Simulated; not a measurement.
# ZrGaNi2, HSE06: a self-consistent calculation at fixed positions

Program: an electronic-structure code (development build), plane waves with its own PAW datasets. The cell is strained, with displaced atoms. It was generated, and needn't be a real material.

## Input

Lengths are in Å, energies in eV and positions fractional. Keys for the starting density, mixing and convergence are left out.

```yaml
crystal:
  lattice:
    - [-0.034463, 3.025259, 3.199152]
    - [3.001967, 0.055595, 3.109093]
    - [3.001757, 2.934991, 0.055805]
  atoms:
    - { symbol: Zr, position: [0.498751, 0.552643, 0.484109] }
    - { symbol: Ga, position: [0.05928, 0.096418, 0.891223] }
    - { symbol: Ni, position: [0.173012, 0.298225, 0.291891] }
    - { symbol: Ni, position: [0.828793, 0.795578, 0.686629] }
kpoints:
  mp_grid: { grid: [3, 3, 3], shift: [0, 0, 0] }
magnetization:
  spin_polarized: false
scf:
  occupations: { method: fermi_dirac }
hamiltonian:
  pseudopotentials: { kind: paw }
  xc: hse06
basis:
  ecutwfc: 420
```

## Result

The hybrid ran on the mesh above. Its free energy and density were then corrected to a 5×5×5 mesh, by adding the change that a PBE run showed between the two meshes.

- Free energy: -19646.2082 eV per cell, -4911.5521 eV per atom (its zero depends on the PAW datasets)
- Valence electrons: 61
- k-points at the start of the run: 14
- Spin: not polarised

Electrons near each atom are the smooth valence density's integral over a sphere (radii in Å: Zr 1.40, Ga 1.40, Ni 1.38). The spheres may overlap, only waves up to 11 Å⁻¹ are summed, and the values aren't ionic charges.

| Atom | Electrons |
|---|---|
| Zr 1 | 10.22 |
| Ga 2 | 12.59 |
| Ni 3 | 18.25 |
| Ni 4 | 18.04 |

Long-wave Fourier components of the smooth valence density, as the integral over the cell of the density times exp(-iG·r), in electrons:

| h k l | d, Å | Re | Im |
|---|---|---|---|
| 1 0 0 | 3.581 | 16.1 | -3.77 |
| 1 1 1 | 3.527 | -1.65 | -0.31 |
| 0 1 0 | 3.443 | 1.35 | -3.28 |
| 0 0 1 | 3.441 | -8.71 | 4.86 |
| 1 1 0 | 3.123 | -12.6 | -2.38 |
| 0 1 1 | 3.019 | -10.4 | 5.22 |
| 1 0 1 | 2.950 | -12.5 | 1.76 |
| 2 1 1 | 2.198 | 27.1 | -9.68 |
| 1 0 -1 | 2.182 | 22.6 | -7.88 |
| 1 2 1 | 2.159 | 26.8 | -18.8 |
| 1 -1 0 | 2.122 | 28.9 | 8.33 |
| 1 1 2 | 2.098 | 31.3 | -1.27 |
| 0 1 -1 | 2.095 | 24.5 | -15.6 |
| 2 1 0 | 1.901 | -17.0 | -0.66 |

This state isn't known to be the ground state. Spin polarisation was switched off, and a magnetic state may lie much lower.
